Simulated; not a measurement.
# Al8C3N4, PBE: a self-consistent calculation at fixed positions

Program: an electronic-structure code (development build), plane waves with its own PAW datasets. The cell is strained, with displaced atoms. It was generated, and needn't be a real material.

## Input

Lengths are in Å, energies in eV and positions fractional. Keys for the starting density, mixing and convergence are left out.

```yaml
crystal:
  lattice:
    - [3.273349, 0.06544, 0.080112]
    - [-1.580002, 2.859872, -0.111447]
    - [0.420285, -2.399741, 18.932868]
  atoms:
    - { symbol: Al, position: [0.658874, 0.368771, 0.06658] }
    - { symbol: Al, position: [0.195251, 0.478455, 0.68928] }
    - { symbol: C, position: [0.190338, 0.350378, 0.576552] }
    - { symbol: Al, position: [0.932171, 0.857498, 0.802373] }
    - { symbol: Al, position: [0.006285, 0.067791, 0.190188] }
    - { symbol: "N", position: [0.709086, 0.44354, 0.16946] }
    - { symbol: Al, position: [0.880988, 0.669146, 0.546306] }
    - { symbol: C, position: [0.848289, 0.602751, 0.449708] }
    - { symbol: Al, position: [0.301307, 0.589106, 0.944061] }
    - { symbol: "N", position: [0.306207, 0.551534, 0.841611] }
    - { symbol: Al, position: [0.13044, 0.296553, 0.448163] }
    - { symbol: "N", position: [0.055064, 0.178957, 0.294509] }
    - { symbol: C, position: [0.960869, 0.965207, 0.006861] }
    - { symbol: "N", position: [0.892569, 0.778528, 0.700507] }
    - { symbol: Al, position: [0.799144, 0.612911, 0.322317] }
kpoints:
  mp_grid: { grid: [6, 6, 1], shift: [0.0, 0.5, 0.5] }
magnetization:
  spin_polarized: false
scf:
  occupations: { method: fermi_dirac }
  lower_state_search: "off"
hamiltonian:
  pseudopotentials: { kind: paw }
  xc: pbe
basis:
  ecutwfc: 420
```

## Result

- Free energy: -6592.9834 eV per cell, -439.5322 eV per atom (its zero depends on the PAW datasets)
- Energy extrapolated to zero smearing: -6592.9437 eV per cell
- Valence electrons: 56
- k-points at the start of the run: 18
- Spin: not polarised

Electrons near each atom are the smooth valence density's integral over a sphere (radii in Å: Al 1.40, C 1.06, N 1.02). The spheres may overlap, only waves up to 11 Å⁻¹ are summed, and the values aren't ionic charges.

| Atom | Electrons |
|---|---|
| Al 1 | 2.47 |
| Al 2 | 3.26 |
| C 3 | 3.91 |
| Al 4 | 2.78 |
| Al 5 | 3.10 |
| N 6 | 5.07 |
| Al 7 | 3.35 |
| C 8 | 4.23 |
| Al 9 | 2.36 |
| N 10 | 4.93 |
| Al 11 | 3.36 |
| N 12 | 5.04 |
| C 13 | 3.74 |
| N 14 | 5.11 |
| Al 15 | 2.73 |

Long-wave Fourier components of the smooth valence density, as its integral over the cell times exp(-iG·r), in electrons:

| h k l | d, Å | Re | Im |
|---|---|---|---|
| 0 0 1 | 18.850 | -1.67 | 0.08 |
| 0 0 2 | 9.425 | -2.76 | -1.22 |
| 0 0 3 | 6.283 | -1.54 | 0.60 |
| 0 0 4 | 4.713 | 2.95 | 0.49 |
| 0 0 5 | 3.770 | 0.21 | -2.42 |
| 0 0 6 | 3.142 | 7.96 | -0.09 |
| 1 0 0 | 2.895 | 9.94 | 1.57 |
| 0 1 -1 | 2.892 | 9.20 | 1.72 |
| 1 0 -1 | 2.876 | -8.17 | 1.09 |
| 0 1 -2 | 2.858 | 1.63 | 0.34 |
| 0 1 0 | 2.858 | -6.42 | 0.48 |
| 1 0 1 | 2.848 | 1.29 | -0.70 |
| 1 -1 1 | 2.800 | -3.85 | 1.60 |
| 1 0 -2 | 2.793 | -5.14 | -0.17 |

This state isn't known to be the ground state.
